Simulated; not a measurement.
# LaO6Ba2Ru, PBE: a self-consistent calculation at fixed positions

Program: an electronic-structure code (development build), plane waves with its own PAW datasets. The cell is strained, with displaced atoms. It was generated, and needn't be a real material.

## Input

Lengths are in Å, energies in eV and positions fractional. Keys for the starting density, mixing and convergence are left out.

```yaml
crystal:
  lattice:
    - [2.86405, 2.987774, 4.20101]
    - [2.798794, -2.926538, 4.219807]
    - [5.801223, 0.067981, -0.064493]
  atoms:
    - { symbol: La, position: [0.4923, 0.505873, 0.994817] }
    - { symbol: O, position: [0.21222, 0.749723, 0.299328] }
    - { symbol: O, position: [0.813807, 0.239138, 0.706225] }
    - { symbol: O, position: [0.809838, 0.243115, 0.22238] }
    - { symbol: O, position: [0.193875, 0.750639, 0.759991] }
    - { symbol: Ba, position: [0.744041, 0.755633, 0.247633] }
    - { symbol: Ba, position: [0.244648, 0.273416, 0.731357] }
    - { symbol: Ru, position: [0.994989, 0.005741, 0.488374] }
    - { symbol: O, position: [0.260688, 0.192366, 0.275154] }
    - { symbol: O, position: [0.73699, 0.804254, 0.727461] }
kpoints:
  mp_grid: { grid: [4, 4, 4], shift: [0.5, 0.0, 0.0] }
magnetization:
  spin_polarized: false
scf:
  occupations: { method: fermi_dirac }
  lower_state_search: "off"
hamiltonian:
  pseudopotentials: { kind: paw }
  xc: pbe
basis:
  ecutwfc: 420
```

## Result

- Free energy: -27440.2391 eV per cell, -2744.0239 eV per atom (its zero depends on the PAW datasets)
- Energy extrapolated to zero smearing: -27440.1140 eV per cell
- Valence electrons: 83
- k-points at the start of the run: 32
- Spin: not polarised

Electrons near each atom are the smooth valence density's integral over a sphere (radii in Å: La 1.40, O 0.95, Ba 1.40, Ru 1.40). The spheres may overlap, only waves up to 11 Å⁻¹ are summed, and the values aren't ionic charges.

| Atom | Electrons |
|---|---|
| La 1 | 8.61 |
| O 2 | 5.77 |
| O 3 | 5.74 |
| O 4 | 5.71 |
| O 5 | 5.71 |
| Ba 6 | 7.39 |
| Ba 7 | 7.41 |
| Ru 8 | 16.36 |
| O 9 | 5.70 |
| O 10 | 5.69 |

Long-wave Fourier components of the smooth valence density, as the integral over the cell of the density times exp(-iG·r), in electrons:

| h k l | d, Å | Re | Im |
|---|---|---|---|
| 0 1 0 | 4.859 | 9.17 | -0.06 |
| 0 0 1 | 4.849 | -9.57 | -0.54 |
| 1 0 0 | 4.843 | 12.0 | -0.31 |
| 1 1 1 | 4.727 | -9.37 | -0.69 |
| 1 1 0 | 4.242 | 17.1 | 0.07 |
| 1 0 1 | 4.188 | -17.7 | 0.88 |
| 0 1 1 | 4.094 | -17.9 | -1.30 |
| 0 1 -1 | 3.014 | -12.1 | 1.77 |
| 1 0 -1 | 2.971 | -11.7 | 0.72 |
| 1 -1 0 | 2.957 | 11.3 | 3.04 |
| 2 1 1 | 2.947 | -11.8 | 0.19 |
| 1 2 1 | 2.921 | -11.5 | -0.63 |
| 1 1 2 | 2.899 | 11.0 | 1.75 |
| 1 1 -1 | 2.569 | -1.97 | 0.54 |

This state isn't known to be the ground state.
